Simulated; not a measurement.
# O16Re4Bi4, a composed functional: a self-consistent calculation at fixed positions

Program: an electronic-structure code (development build), plane waves with its own PAW datasets. The cell is disordered. It was generated, and needn't be a real material.

## Input

Lengths are in Å, energies in eV and positions fractional. Keys for the starting density, mixing and convergence are left out.

```yaml
crystal:
  lattice:
    - [7.265328, -1.186599, 0.394987]
    - [-0.885277, 7.064204, -0.299499]
    - [-0.419431, -0.804308, 7.103894]
  atoms:
    - { symbol: O, position: [0.920571, 0.034074, 0.864703] }
    - { symbol: O, position: [0.802375, 0.357528, 0.022675] }
    - { symbol: O, position: [0.83197, 0.676208, 0.250585] }
    - { symbol: O, position: [0.312631, 0.772573, 0.574224] }
    - { symbol: O, position: [0.815684, 0.421141, 0.769271] }
    - { symbol: O, position: [0.610091, 0.034168, 0.323918] }
    - { symbol: O, position: [0.206394, 0.103638, 0.443654] }
    - { symbol: O, position: [0.07384, 0.870825, 0.226889] }
    - { symbol: Re, position: [0.445582, 0.470222, 0.497794] }
    - { symbol: Re, position: [0.590842, 0.634586, 0.931324] }
    - { symbol: Re, position: [0.833221, 0.380499, 0.416831] }
    - { symbol: Re, position: [0.150584, 0.4014, 0.799638] }
    - { symbol: Bi, position: [0.110022, 0.217225, 0.159193] }
    - { symbol: Bi, position: [0.680719, 0.899911, 0.609741] }
    - { symbol: Bi, position: [0.15059, 0.839446, 0.878586] }
    - { symbol: Bi, position: [0.475586, 0.192452, 0.794564] }
    - { symbol: O, position: [0.301176, 0.881942, 0.346091] }
    - { symbol: O, position: [0.295522, 0.663144, 0.09149] }
    - { symbol: O, position: [0.092877, 0.610954, 0.259069] }
    - { symbol: O, position: [0.589656, 0.402849, 0.175923] }
    - { symbol: O, position: [0.873937, 0.882948, 0.074665] }
    - { symbol: O, position: [0.492275, 0.749269, 0.304653] }
    - { symbol: O, position: [0.431467, 0.940232, 0.108703] }
    - { symbol: O, position: [0.42571, 0.169957, 0.273281] }
kpoints:
  mp_grid: { grid: [3, 3, 3], shift: [0.0, 0.5, 0.0] }
magnetization:
  spin_polarized: false
scf:
  occupations: { method: fermi_dirac }
  lower_state_search: "off"
hamiltonian:
  pseudopotentials: { kind: paw }
  xc: { exchange: { pbe: 0.68, b88: 0.32 }, correlation: pbe }
basis:
  ecutwfc: 420
```

## Result

- Free energy: -102176.9892 eV per cell, -4257.3746 eV per atom (its zero depends on the PAW datasets)
- Energy extrapolated to zero smearing: -102176.5980 eV per cell
- Valence electrons: 216
- k-points at the start of the run: 14
- Spin: not polarised

Electrons near each atom are the smooth valence density's integral over a sphere (radii in Å: O 0.95, Re 1.40, Bi 1.40). The spheres may overlap, only waves up to 11 Å⁻¹ are summed, and the values aren't ionic charges.

| Atom | Electrons |
|---|---|
| O 1 | 5.44 |
| O 2 | 5.28 |
| O 3 | 5.25 |
| O 4 | 5.37 |
| O 5 | 5.36 |
| O 6 | 5.31 |
| O 7 | 5.32 |
| O 8 | 5.35 |
| Re 9 | 12.97 |
| Re 10 | 12.89 |
| Re 11 | 12.86 |
| Re 12 | 12.99 |
| Bi 13 | 12.60 |
| Bi 14 | 12.62 |
| Bi 15 | 12.62 |
| Bi 16 | 12.67 |
| O 17 | 5.22 |
| O 18 | 5.34 |
| O 19 | 5.28 |
| O 20 | 5.30 |
| O 21 | 5.39 |
| O 22 | 5.33 |
| O 23 | 5.33 |
| O 24 | 5.32 |

Long-wave Fourier components of the smooth valence density, as its integral over the cell times exp(-iG·r), in electrons:

| h k l | d, Å | Re | Im |
|---|---|---|---|
| 0 0 1 | 7.082 | 9.77 | -12.0 |
| 1 0 0 | 7.065 | -13.3 | -8.97 |
| 0 1 0 | 6.756 | -3.77 | 1.99 |
| 1 -1 0 | 5.775 | -1.66 | -4.58 |
| 0 1 -1 | 5.296 | -2.29 | 10.2 |
| 1 0 -1 | 5.077 | 19.9 | -0.22 |
| 1 0 1 | 4.930 | 13.8 | -8.11 |
| 1 -1 1 | 4.719 | -1.89 | -1.00 |
| 0 1 1 | 4.563 | 7.39 | 0.89 |
| 1 1 0 | 4.308 | 5.09 | -14.8 |
| 1 -1 -1 | 4.267 | 19.4 | -10.2 |
| 1 1 -1 | 3.879 | 21.0 | -1.28 |
| 2 -1 0 | 3.578 | -4.53 | 3.85 |
| 0 0 2 | 3.541 | -14.6 | 16.8 |

This state isn't known to be the ground state.
